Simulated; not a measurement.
# CaLi, r2SCAN: a self-consistent calculation at fixed positions

Program: an electronic-structure code (development build), plane waves with its own PAW datasets. The system is an isolated atom, molecule or cluster in a periodic box.

## Input

Lengths are in Å, energies in eV and positions fractional. Keys for the starting density, mixing and convergence are left out.

```yaml
crystal:
  lattice:
    - [13.174166, 0.0, 0.0]
    - [0.0, 11.31202, 0.0]
    - [0.0, 0.0, 12.601117]
  atoms:
    - { symbol: Ca, position: [0.387339, 0.62323, 0.725091] }
    - { symbol: Li, position: [0.202261, 0.393718, 0.61633] }
kpoints:
  mp_grid: { grid: [1, 1, 1], shift: [0.0, 0.0, 0.0] }
magnetization:
  spin_polarized: false
scf:
  occupations: { method: fermi_dirac }
  lower_state_search: "off"
hamiltonian:
  pseudopotentials: { kind: paw }
  xc: r2scan
basis:
  ecutwfc: 500
```

## Result

- Free energy: -2023.3972 eV per cell, -1011.6986 eV per atom (its zero depends on the PAW datasets)
- Energy extrapolated to zero smearing: -2023.3277 eV per cell
- Valence electrons: 13
- k-points at the start of the run: 1
- Spin: not polarised

Electrons near each atom are the smooth valence density's integral over a sphere (radii in Å: Ca 1.40, Li 1.40). The spheres may overlap, only waves up to 11 Å⁻¹ are summed, and the values aren't ionic charges.

| Atom | Electrons |
|---|---|
| Ca 1 | 8.19 |
| Li 2 | 2.22 |

Long-wave Fourier components of the smooth valence density, as its integral over the cell times exp(-iG·r), in electrons:

| h k l | d, Å | Re | Im |
|---|---|---|---|
| 1 0 0 | 13.174 | -6.41 | -8.89 |
| 0 0 1 | 12.601 | -3.55 | 11.2 |
| 0 1 0 | 11.312 | -8.89 | 4.84 |
| 1 0 1 | 9.106 | 8.03 | -3.42 |
| 1 0 -1 | 9.106 | -7.01 | 9.07 |
| 1 1 0 | 8.582 | 6.72 | 1.05 |
| 1 -1 0 | 8.582 | 1.73 | 11.4 |
| 0 1 1 | 8.418 | -2.48 | -7.48 |
| 0 1 -1 | 8.418 | 7.60 | 7.89 |
| 1 1 1 | 7.093 | -0.37 | 5.88 |
| 1 1 -1 | 7.093 | 0.66 | -8.05 |
| 1 -1 1 | 7.093 | -10.7 | -1.71 |
| 1 -1 -1 | 7.093 | 9.18 | -4.41 |
| 2 0 0 | 6.587 | -0.83 | 6.88 |

This state isn't known to be the ground state.
